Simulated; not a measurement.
# ZnCl2, a composed functional: a self-consistent calculation at fixed positions

Program: an electronic-structure code (development build), plane waves with its own PAW datasets. The cell is a known structure type with other elements put in, then strained and with its atoms displaced. It was generated, and needn't be a real material.

## Input

Lengths are in Å, energies in eV and positions fractional. Keys for the starting density, mixing and convergence are left out.

```yaml
crystal:
  lattice:
    - [3.613679, 0.002545, 0.000263]
    - [-1.804635, 3.124637, -0.008019]
    - [0.000404, -0.014015, 5.563228]
  atoms:
    - { symbol: Zn, position: [0.975303, 0.934265, 0.040459] }
    - { symbol: Cl, position: [0.217049, 0.581591, 0.247517] }
    - { symbol: Cl, position: [0.583713, 0.32687, 0.75658] }
kpoints:
  mp_grid: { grid: [6, 6, 3], shift: [0.5, 0.0, 0.5] }
magnetization:
  spin_polarized: false
scf:
  occupations: { method: fermi_dirac }
  lower_state_search: "off"
hamiltonian:
  pseudopotentials: { kind: paw }
  xc:
    exchange: { pbe: { weight: 1.0, kappa: 0.879, mu: 0.1418 } }
    correlation: lda
basis:
  ecutwfc: 420
```

## Result

- Free energy: -5481.9459 eV per cell, -1827.3153 eV per atom (its zero depends on the PAW datasets)
- Energy extrapolated to zero smearing: -5481.9459 eV per cell
- Valence electrons: 26
- k-points at the start of the run: 54
- Spin: not polarised

Electrons near each atom are the smooth valence density's integral over a sphere (radii in Å: Zn 1.40, Cl 1.28). The spheres may overlap, only waves up to 11 Å⁻¹ are summed, and the values aren't ionic charges.

| Atom | Electrons |
|---|---|
| Zn 1 | 11.26 |
| Cl 2 | 6.32 |
| Cl 3 | 6.23 |

Long-wave Fourier components of the smooth valence density, as its integral over the cell times exp(-iG·r), in electrons:

| h k l | d, Å | Re | Im |
|---|---|---|---|
| 0 0 1 | 5.563 | 10.4 | -2.53 |
| 1 0 0 | 3.131 | 5.99 | -0.46 |
| 1 -1 0 | 3.127 | 5.64 | -3.11 |
| 0 1 0 | 3.126 | 2.82 | 1.95 |
| 0 0 2 | 2.782 | 0.80 | -3.79 |
| 0 1 -1 | 2.731 | 1.90 | 3.59 |
| 1 0 -1 | 2.731 | 11.7 | 6.44 |
| 1 -1 1 | 2.729 | 12.2 | -2.14 |
| 1 0 1 | 2.725 | 3.31 | -4.08 |
| 1 -1 -1 | 2.723 | 2.60 | -2.04 |
| 0 1 1 | 2.719 | 11.9 | 2.39 |
| 0 1 -2 | 2.083 | 5.96 | 5.94 |
| 1 0 -2 | 2.082 | 6.48 | 5.07 |
| 1 -1 2 | 2.081 | 6.19 | -4.26 |

This state isn't known to be the ground state.
